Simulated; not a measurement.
# Na15Br16, a composed functional: a self-consistent calculation at fixed positions

Program: an electronic-structure code (development build), plane waves with its own PAW datasets. The cell is a crystal's, with a point defect. It was generated, and needn't be a real material.

## Input

Lengths are in Å, energies in eV and positions fractional. Keys for the starting density, mixing and convergence are left out.

```yaml
crystal:
  lattice:
    - [-8.745923, 8.638653, 5.824554]
    - [2.918619, -2.877806, 5.826902]
    - [5.915969, 5.841927, 0.003792]
  atoms:
    - { symbol: Na, position: [0.003718, 0.949014, 0.013514] }
    - { symbol: Na, position: [0.986435, 0.00473, 0.469151] }
    - { symbol: Na, position: [0.972958, 0.524678, 0.775409] }
    - { symbol: Na, position: [0.981419, 0.448906, 0.250129] }
    - { symbol: Na, position: [0.251888, 0.217933, 0.261814] }
    - { symbol: Na, position: [0.2545, 0.240451, 0.760158] }
    - { symbol: Na, position: [0.236026, 0.778454, 0.989963] }
    - { symbol: Na, position: [0.233886, 0.792349, 0.500576] }
    - { symbol: Na, position: [0.485423, 0.472515, 0.471825] }
    - { symbol: Na, position: [0.488739, 0.5322, 0.019034] }
    - { symbol: Na, position: [0.493563, 0.048908, 0.269435] }
    - { symbol: Na, position: [0.517319, 0.044645, 0.720001] }
    - { symbol: Na, position: [0.757774, 0.755916, 0.223978] }
    - { symbol: Na, position: [0.7582, 0.295049, 0.495648] }
    - { symbol: Na, position: [0.761722, 0.235842, 0.979486] }
    - { symbol: Br, position: [0.122598, 0.394237, 0.51163] }
    - { symbol: Br, position: [0.124283, 0.383257, 0.99611] }
    - { symbol: Br, position: [0.116401, 0.879254, 0.236826] }
    - { symbol: Br, position: [0.123756, 0.896882, 0.732] }
    - { symbol: Br, position: [0.354476, 0.620445, 0.742952] }
    - { symbol: Br, position: [0.390548, 0.654685, 0.28614] }
    - { symbol: Br, position: [0.363095, 0.114857, 0.487174] }
    - { symbol: Br, position: [0.337304, 0.107627, 0.999634] }
    - { symbol: Br, position: [0.651211, 0.877829, 0.991028] }
    - { symbol: Br, position: [0.632665, 0.944763, 0.505387] }
    - { symbol: Br, position: [0.61628, 0.366577, 0.722528] }
    - { symbol: Br, position: [0.630137, 0.386981, 0.251337] }
    - { symbol: Br, position: [0.905847, 0.096968, 0.233544] }
    - { symbol: Br, position: [0.892107, 0.128394, 0.782816] }
    - { symbol: Br, position: [0.845151, 0.645377, 0.997055] }
    - { symbol: Br, position: [0.857492, 0.643028, 0.48864] }
kpoints:
  mp_grid: { grid: [2, 3, 2], shift: [0.5, 0.5, 0.0] }
magnetization:
  spin_polarized: false
scf:
  occupations: { method: fermi_dirac }
  lower_state_search: "off"
hamiltonian:
  pseudopotentials: { kind: paw }
  xc: { exchange: { rpw86: 0.63, slater: 0.37 }, correlation: lyp }
basis:
  ecutwfc: 420
```

## Result

- Free energy: -66378.4189 eV per cell, -2141.2393 eV per atom (its zero depends on the PAW datasets)
- Energy extrapolated to zero smearing: -66378.2547 eV per cell
- Valence electrons: 247
- k-points at the start of the run: 6
- Spin: not polarised

Electrons near each atom are the smooth valence density's integral over a sphere (radii in Å: Na 1.40, Br 1.40). The spheres may overlap, only waves up to 11 Å⁻¹ are summed, and the values aren't ionic charges.

| Atom | Electrons |
|---|---|
| Na 1 | 8.47 |
| Na 2 | 8.44 |
| Na 3 | 8.26 |
| Na 4 | 8.31 |
| Na 5 | 8.38 |
| Na 6 | 8.40 |
| Na 7 | 8.39 |
| Na 8 | 8.38 |
| Na 9 | 8.39 |
| Na 10 | 8.21 |
| Na 11 | 8.32 |
| Na 12 | 8.43 |
| Na 13 | 8.49 |
| Na 14 | 8.35 |
| Na 15 | 8.32 |
| Br 16 | 6.05 |
| Br 17 | 6.05 |
| Br 18 | 6.16 |
| Br 19 | 6.13 |
| Br 20 | 6.06 |
| Br 21 | 6.11 |
| Br 22 | 6.18 |
| Br 23 | 6.15 |
| Br 24 | 6.04 |
| Br 25 | 6.05 |
| Br 26 | 6.08 |
| Br 27 | 6.11 |
| Br 28 | 6.20 |
| Br 29 | 6.06 |
| Br 30 | 6.11 |
| Br 31 | 6.09 |

Long-wave Fourier components of the smooth valence density, as its integral over the cell times exp(-iG·r), in electrons:

| h k l | d, Å | Re | Im |
|---|---|---|---|
| 1 0 0 | 13.405 | 5.73 | -6.91 |
| 0 0 1 | 8.314 | -0.97 | -11.5 |
| 1 0 -1 | 7.096 | 1.09 | 2.55 |
| 1 0 1 | 7.034 | 15.7 | 2.23 |
| 0 1 0 | 7.021 | 8.67 | -10.7 |
| 1 -1 0 | 6.704 | -2.24 | -14.0 |
| 2 0 0 | 6.702 | 2.13 | 5.75 |
| 1 1 0 | 5.826 | 9.21 | -0.74 |
| 0 1 1 | 5.380 | 6.93 | 5.73 |
| 0 1 -1 | 5.347 | -6.51 | 10.1 |
| 2 -1 0 | 5.320 | -2.94 | -7.00 |
| 1 -1 -1 | 5.247 | 6.84 | 19.8 |
| 2 0 -1 | 5.243 | -9.55 | 1.72 |
| 2 0 1 | 5.193 | -1.61 | -1.30 |

This state isn't known to be the ground state.
